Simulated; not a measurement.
# Mo8S15Al2Se, a composed functional +U: a self-consistent calculation at fixed positions

Program: an electronic-structure code (development build), plane waves with its own PAW datasets. The cell is a crystal's, with a point defect. It was generated, and needn't be a real material.

## Input

Lengths are in Å, energies in eV and positions fractional. Keys for the starting density, mixing and convergence are left out.

```yaml
crystal:
  lattice:
    - [6.994747, 0.015651, -0.033748]
    - [-0.052031, 12.281582, -0.035135]
    - [3.43457, 2.022424, 5.724904]
  atoms:
    - { symbol: Mo, position: [0.58053, 0.207869, 0.41268] }
    - { symbol: Mo, position: [0.079875, 0.690354, 0.408287] }
    - { symbol: S, position: [0.951754, 0.315212, 0.633625] }
    - { symbol: S, position: [0.453776, 0.815118, 0.632663] }
    - { symbol: S, position: [0.959776, 0.315337, 0.108104] }
    - { symbol: S, position: [0.467536, 0.822089, 0.095902] }
    - { symbol: S, position: [0.425649, 0.320775, 0.647792] }
    - { symbol: S, position: [0.907614, 0.814833, 0.648026] }
    - { symbol: S, position: [0.690457, 0.047708, 0.635225] }
    - { symbol: S, position: [0.187815, 0.549927, 0.639415] }
    - { symbol: Al, position: [0.013384, 0.001915, 6.2e-05] }
    - { symbol: Al, position: [0.500798, 0.500103, 0.995228] }
    - { symbol: S, position: [0.237065, 0.065331, 0.602933] }
    - { symbol: S, position: [0.71372, 0.562926, 0.608993] }
    - { symbol: S, position: [0.675237, 0.074557, 0.141575] }
    - { symbol: Se, position: [0.198941, 0.57651, 0.129477] }
    - { symbol: S, position: [0.450885, 0.302794, 0.142931] }
    - { symbol: S, position: [0.94466, 0.793833, 0.142522] }
    - { symbol: S, position: [0.202395, 0.0712, 0.142403] }
    - { symbol: S, position: [0.698899, 0.559648, 0.155844] }
    - { symbol: Mo, position: [0.617708, 0.20433, 0.818502] }
    - { symbol: Mo, position: [0.102313, 0.695565, 0.805348] }
    - { symbol: Mo, position: [0.015605, 0.194829, 0.410947] }
    - { symbol: Mo, position: [0.50624, 0.702001, 0.400881] }
    - { symbol: Mo, position: [0.809765, 0.404272, 0.400357] }
    - { symbol: Mo, position: [0.31295, 0.909333, 0.392392] }
kpoints:
  mp_grid: { grid: [3, 2, 3], shift: [0.5, 0.5, 0.5] }
magnetization:
  spin_polarized: false
scf:
  occupations: { method: fermi_dirac, width: 0.0133 }
  lower_state_search: "off"
hamiltonian:
  pseudopotentials: { kind: paw }
  xc: { exchange: r2scan, correlation: pbe }
  hubbard:
    projectors: all-electron-ortho-atomic
    sites: [{ species: Mo, l: d, u: 4.11, j: 0.43 }]
total_charge: 1
basis:
  ecutwfc: 500
```

## Result

- Free energy: -59881.3466 eV per cell, -2303.1287 eV per atom (its zero depends on the PAW datasets)
- Energy extrapolated to zero smearing: -59881.3420 eV per cell
- Valence electrons: 223
- k-points at the start of the run: 9
- Spin: not polarised

Electrons near each atom are the smooth valence density's integral over a sphere (radii in Å: Mo 1.40, S 1.32, Al 1.40, Se 1.40). The spheres may overlap, only waves up to 11 Å⁻¹ are summed, and the values aren't ionic charges.

| Atom | Electrons |
|---|---|
| Mo 1 | 12.67 |
| Mo 2 | 12.63 |
| S 3 | 5.69 |
| S 4 | 5.54 |
| S 5 | 5.44 |
| S 6 | 5.42 |
| S 7 | 5.53 |
| S 8 | 5.39 |
| S 9 | 5.37 |
| S 10 | 5.51 |
| Al 11 | 2.16 |
| Al 12 | 2.48 |
| S 13 | 5.49 |
| S 14 | 5.51 |
| S 15 | 5.43 |
| Se 16 | 15.36 |
| S 17 | 5.49 |
| S 18 | 5.42 |
| S 19 | 5.45 |
| S 20 | 5.41 |
| Mo 21 | 12.68 |
| Mo 22 | 12.65 |
| Mo 23 | 12.60 |
| Mo 24 | 12.63 |
| Mo 25 | 12.72 |
| Mo 26 | 12.52 |

Eigenvalues of the Hubbard occupation matrices (for one spin):

- Mo 1 4d: 0.35 0.38 0.47 0.63 0.66
- Mo 2 4d: 0.26 0.37 0.40 0.71 0.74
- Mo 21 4d: 0.33 0.36 0.52 0.59 0.69
- Mo 22 4d: 0.37 0.39 0.52 0.57 0.63
- Mo 23 4d: 0.33 0.37 0.42 0.63 0.73
- Mo 24 4d: 0.35 0.36 0.46 0.61 0.68
- Mo 25 4d: 0.33 0.37 0.55 0.61 0.65
- Mo 26 4d: 0.29 0.36 0.38 0.68 0.72

Long-wave Fourier components of the smooth valence density, as its integral over the cell times exp(-iG·r), in electrons:

| h k l | d, Å | Re | Im |
|---|---|---|---|
| 0 1 0 | 11.601 | -10.4 | 3.36 |
| 1 0 0 | 6.013 | 1.62 | -8.17 |
| 0 1 1 | 5.992 | -1.96 | 8.78 |
| 1 0 1 | 5.937 | -6.22 | -6.73 |
| 0 2 0 | 5.800 | -38.2 | -28.1 |
| 1 -1 0 | 5.751 | -50.7 | -13.6 |
| 0 0 1 | 5.747 | -38.8 | -24.8 |
| 1 1 1 | 5.698 | -30.4 | 28.9 |
| 1 1 0 | 5.003 | 19.8 | 8.56 |
| 0 2 1 | 4.982 | 17.8 | -10.1 |
| 1 -1 1 | 4.951 | 17.5 | 8.64 |
| 0 1 -1 | 4.585 | -8.10 | -2.14 |
| 1 -2 0 | 4.580 | 11.7 | -1.11 |
| 1 2 1 | 4.560 | -7.67 | -0.26 |

This state isn't known to be the ground state.
